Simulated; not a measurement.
# Cu4Ge4Ca3YSi2, a composed functional: a self-consistent calculation at fixed positions

Program: an electronic-structure code (development build), plane waves with its own PAW datasets. The cell is a stack of two films. It was generated, and needn't be a real material.

## Input

Lengths are in Å, energies in eV and positions fractional. Keys for the starting density, mixing and convergence are left out.

```yaml
crystal:
  lattice:
    - [4.057296, -0.004509, -0.005599]
    - [-2.02133, -6.615807, 0.008325]
    - [-0.014275, -0.008681, 10.294334]
  atoms:
    - { symbol: Cu, position: [0.465515, 0.932983, 0.549257] }
    - { symbol: Cu, position: [0.858895, 0.724221, 0.351156] }
    - { symbol: Cu, position: [0.513328, 0.172374, 0.101889] }
    - { symbol: Cu, position: [0.930544, 0.877956, 0.068119] }
    - { symbol: Ge, position: [0.685975, 0.391531, 0.303566] }
    - { symbol: Ge, position: [0.612411, 0.249896, 0.588934] }
    - { symbol: Ge, position: [0.377994, 0.855631, 0.244717] }
    - { symbol: Ge, position: [0.859435, 0.781795, 0.659876] }
    - { symbol: Ca, position: [0.244304, 0.493958, 0.078496] }
    - { symbol: Ca, position: [0.282533, 0.530856, 0.539718] }
    - { symbol: Ca, position: [0.064148, 0.12174, 0.345384] }
    - { symbol: "Y", position: [0.592893, 0.298915, 0.837669] }
    - { symbol: Si, position: [0.337994, 0.720959, 0.80003] }
    - { symbol: Si, position: [0.93356, 0.865502, 0.884883] }
kpoints:
  mp_grid: { grid: [5, 3, 2], shift: [0.0, 0.0, 0.0] }
magnetization:
  spin_polarized: false
scf:
  occupations: { method: gaussian, width: 0.0644 }
  lower_state_search: "off"
hamiltonian:
  pseudopotentials: { kind: paw }
  xc: { exchange: r2scan, correlation: pbe }
basis:
  ecutwfc: 500
```

## Result

- Free energy: -54331.2941 eV per cell, -3880.8067 eV per atom (its zero depends on the PAW datasets)
- Energy extrapolated to zero smearing: -54331.2881 eV per cell
- Valence electrons: 181
- k-points at the start of the run: 16
- Spin: not polarised

Electrons near each atom are the smooth valence density's integral over a sphere (radii in Å: Cu 1.40, Ge 1.40, Ca 1.40, Y 1.40, Si 1.40). The spheres may overlap, only waves up to 11 Å⁻¹ are summed, and the values aren't ionic charges.

| Atom | Electrons |
|---|---|
| Cu 1 | 18.77 |
| Cu 2 | 18.71 |
| Cu 3 | 18.53 |
| Cu 4 | 18.78 |
| Ge 5 | 13.09 |
| Ge 6 | 13.28 |
| Ge 7 | 13.12 |
| Ge 8 | 13.18 |
| Ca 9 | 8.47 |
| Ca 10 | 8.68 |
| Ca 11 | 8.68 |
| Y 12 | 8.82 |
| Si 13 | 3.43 |
| Si 14 | 4.15 |

Long-wave Fourier components of the smooth valence density, as its integral over the cell times exp(-iG·r), in electrons:

| h k l | d, Å | Re | Im |
|---|---|---|---|
| 0 0 1 | 10.294 | -16.6 | -31.1 |
| 0 1 0 | 6.618 | 23.1 | 15.3 |
| 0 1 1 | 5.571 | 7.82 | -15.7 |
| 0 1 -1 | 5.563 | -0.12 | -7.93 |
| 0 0 2 | 5.147 | 6.66 | -29.9 |
| 0 1 2 | 4.066 | 7.68 | -26.8 |
| 0 1 -2 | 4.060 | 15.6 | 17.6 |
| 1 0 0 | 3.881 | -20.5 | 22.0 |
| 1 -1 0 | 3.877 | -5.07 | -40.1 |
| 1 0 -1 | 3.635 | 9.88 | -1.22 |
| 1 -1 -1 | 3.632 | 25.4 | -0.47 |
| 1 0 1 | 3.629 | 9.74 | -12.7 |
| 1 -1 1 | 3.624 | 0.79 | -6.60 |
| 0 0 3 | 3.431 | 18.2 | 3.36 |

This state isn't known to be the ground state.
